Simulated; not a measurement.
# S8Cu4La4, r2SCAN: a self-consistent calculation at fixed positions

Program: an electronic-structure code (development build), plane waves with its own PAW datasets. The cell matches entry 2107253 of the Crystallography Open Database, at 1.048 times its volume per atom.

## Input

Lengths are in Å, energies in eV and positions fractional. Keys for the starting density, mixing and convergence are left out.

```yaml
crystal:
  lattice:
    - [8.98782954, 0.0, 0.0]
    - [0.0, 7.43991992, 0.0]
    - [-4.7216525, 0.0, 5.23106102]
  atoms:
    - { symbol: S, position: [0.5877, 0.228, 0.5858] }
    - { symbol: S, position: [0.4123, 0.728, 0.9142] }
    - { symbol: S, position: [0.4123, 0.772, 0.4142] }
    - { symbol: S, position: [0.5877, 0.272, 0.0858] }
    - { symbol: S, position: [0.0858, 0.3822, 0.3062] }
    - { symbol: S, position: [0.9142, 0.8822, 0.1938] }
    - { symbol: S, position: [0.9142, 0.6178, 0.6938] }
    - { symbol: S, position: [0.0858, 0.1178, 0.8062] }
    - { symbol: Cu, position: [0.91, 0.1523, 0.9795] }
    - { symbol: Cu, position: [0.09, 0.6523, 0.5205] }
    - { symbol: Cu, position: [0.09, 0.8477, 0.0205] }
    - { symbol: Cu, position: [0.91, 0.3477, 0.4795] }
    - { symbol: La, position: [0.307, 0.0546, 0.6094] }
    - { symbol: La, position: [0.693, 0.5546, 0.8906] }
    - { symbol: La, position: [0.693, 0.9454, 0.3906] }
    - { symbol: La, position: [0.307, 0.4454, 0.1094] }
kpoints:
  mp_grid: { grid: [3, 3, 4], shift: [0.0, 0.0, 0.5] }
magnetization:
  spin_polarized: false
scf:
  occupations: { method: fermi_dirac }
  lower_state_search: "off"
hamiltonian:
  pseudopotentials: { kind: paw }
  xc: r2scan
basis:
  ecutwfc: 500
```

## Result

- Free energy: -58856.9475 eV per cell, -3678.5592 eV per atom (its zero depends on the PAW datasets)
- Energy extrapolated to zero smearing: -58856.9474 eV per cell
- Valence electrons: 168
- k-points at the start of the run: 12
- Spin: not polarised

Electrons near each atom are the smooth valence density's integral over a sphere (radii in Å: S 1.32, Cu 1.40, La 1.40). The spheres may overlap, only waves up to 11 Å⁻¹ are summed, and the values aren't ionic charges.

| Atom | Electrons |
|---|---|
| S 1 | 5.43 |
| S 2 | 5.43 |
| S 3 | 5.43 |
| S 4 | 5.43 |
| S 5 | 5.40 |
| S 6 | 5.40 |
| S 7 | 5.40 |
| S 8 | 5.40 |
| Cu 9 | 18.46 |
| Cu 10 | 18.46 |
| Cu 11 | 18.46 |
| Cu 12 | 18.46 |
| La 13 | 8.10 |
| La 14 | 8.10 |
| La 15 | 8.10 |
| La 16 | 8.10 |

Long-wave Fourier components of the smooth valence density, as its integral over the cell times exp(-iG·r), in electrons:

| h k l | d, Å | Re | Im |
|---|---|---|---|
| 1 0 0 | 6.672 | 48.3 | 0.00 |
| 1 1 -1 | 5.085 | 26.9 | 0.00 |
| 1 -1 -1 | 5.085 | 26.9 | 0.00 |
| 1 1 0 | 4.967 | 24.1 | 0.00 |
| 1 -1 0 | 4.967 | -24.1 | 0.00 |
| 0 1 1 | 4.279 | 21.5 | 0.00 |
| 0 1 -1 | 4.279 | 21.5 | 0.00 |
| 2 1 -1 | 3.844 | 31.8 | 0.00 |
| 2 -1 -1 | 3.844 | 31.8 | 0.00 |
| 0 2 0 | 3.720 | -17.4 | 0.00 |
| 2 0 -2 | 3.483 | 25.0 | 0.00 |
| 2 0 0 | 3.336 | 23.6 | 0.00 |
| 1 0 -2 | 3.300 | 50.3 | 0.00 |
| 1 2 -1 | 3.281 | 23.0 | 0.00 |

This state isn't known to be the ground state.
